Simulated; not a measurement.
# K3Li2Al2F12, a composed functional: a self-consistent calculation at fixed positions

Program: an electronic-structure code (development build), plane waves with its own PAW datasets. The cell is a crystal's, with a point defect. It was generated, and needn't be a real material.

## Input

Lengths are in Å, energies in eV and positions fractional. Keys for the starting density, mixing and convergence are left out.

```yaml
crystal:
  lattice:
    - [-3.855355, -0.067359, 3.772093]
    - [3.935343, 0.017387, 3.852082]
    - [0.084746, 8.451544, -0.049971]
  atoms:
    - { symbol: K, position: [0.441605, 0.006222, 0.745637] }
    - { symbol: K, position: [0.987375, 0.504653, 0.740443] }
    - { symbol: K, position: [0.495809, 0.999318, 0.255196] }
    - { symbol: Li, position: [0.983954, 0.986571, 0.502744] }
    - { symbol: Li, position: [0.463266, 0.463028, 0.013961] }
    - { symbol: Al, position: [0.003789, 0.008411, 0.999527] }
    - { symbol: Al, position: [0.506319, 0.483032, 0.483039] }
    - { symbol: F, position: [0.308061, 0.746861, 0.520602] }
    - { symbol: F, position: [0.742539, 0.228654, 0.974352] }
    - { symbol: F, position: [0.056649, 0.038254, 0.246836] }
    - { symbol: F, position: [0.496421, 0.514512, 0.750872] }
    - { symbol: F, position: [0.227858, 0.773891, 0.008899] }
    - { symbol: F, position: [0.761343, 0.234857, 0.509662] }
    - { symbol: F, position: [0.023744, 0.012562, 0.763982] }
    - { symbol: F, position: [0.480479, 0.481812, 0.292499] }
    - { symbol: F, position: [0.245215, 0.215939, 0.98388] }
    - { symbol: F, position: [0.718652, 0.676917, 0.496016] }
    - { symbol: F, position: [0.282879, 0.258615, 0.519964] }
    - { symbol: F, position: [0.736533, 0.780538, 0.99399] }
kpoints:
  mp_grid: { grid: [4, 3, 2], shift: [0.0, 0.5, 0.0] }
magnetization:
  spin_polarized: false
scf:
  occupations: { method: fermi_dirac, width: 0.053 }
  lower_state_search: "off"
hamiltonian:
  pseudopotentials: { kind: paw }
  xc: { exchange: rpbe, correlation: lda }
total_charge: 1
basis:
  ecutwfc: 420
```

## Result

- Free energy: -16070.9948 eV per cell, -845.8418 eV per atom (its zero depends on the PAW datasets)
- Energy extrapolated to zero smearing: -16070.8857 eV per cell
- Valence electrons: 122
- k-points at the start of the run: 14
- Spin: not polarised

Electrons near each atom are the smooth valence density's integral over a sphere (radii in Å: K 1.40, Li 1.40, Al 1.40, F 0.96). The spheres may overlap, only waves up to 11 Å⁻¹ are summed, and the values aren't ionic charges.

| Atom | Electrons |
|---|---|
| K 1 | 7.96 |
| K 2 | 7.86 |
| K 3 | 7.87 |
| Li 4 | 3.05 |
| Li 5 | 3.21 |
| Al 6 | 3.79 |
| Al 7 | 5.93 |
| F 8 | 6.71 |
| F 9 | 6.70 |
| F 10 | 6.63 |
| F 11 | 6.61 |
| F 12 | 6.73 |
| F 13 | 6.70 |
| F 14 | 6.73 |
| F 15 | 6.81 |
| F 16 | 6.81 |
| F 17 | 6.84 |
| F 18 | 6.76 |
| F 19 | 6.67 |

Long-wave Fourier components of the smooth valence density, as its integral over the cell times exp(-iG·r), in electrons:

| h k l | d, Å | Re | Im |
|---|---|---|---|
| 0 0 1 | 8.450 | -2.04 | 11.5 |
| 0 1 0 | 5.505 | 8.83 | -3.55 |
| 1 0 0 | 5.391 | -11.4 | -6.27 |
| 0 1 1 | 4.625 | 7.46 | -5.77 |
| 0 1 -1 | 4.601 | 7.43 | 6.21 |
| 1 0 -1 | 4.595 | 4.82 | -8.27 |
| 1 0 1 | 4.497 | 4.97 | 5.71 |
| 0 0 2 | 4.225 | 11.9 | 2.69 |
| 1 -1 0 | 3.894 | 12.4 | -3.58 |
| 1 1 0 | 3.811 | 11.6 | -8.85 |
| 1 -1 -1 | 3.565 | -2.03 | 4.33 |
| 1 -1 1 | 3.509 | 0.93 | -6.91 |
| 1 1 -1 | 3.491 | -3.15 | 8.22 |
| 1 1 1 | 3.458 | 0.29 | -0.04 |

This state isn't known to be the ground state.
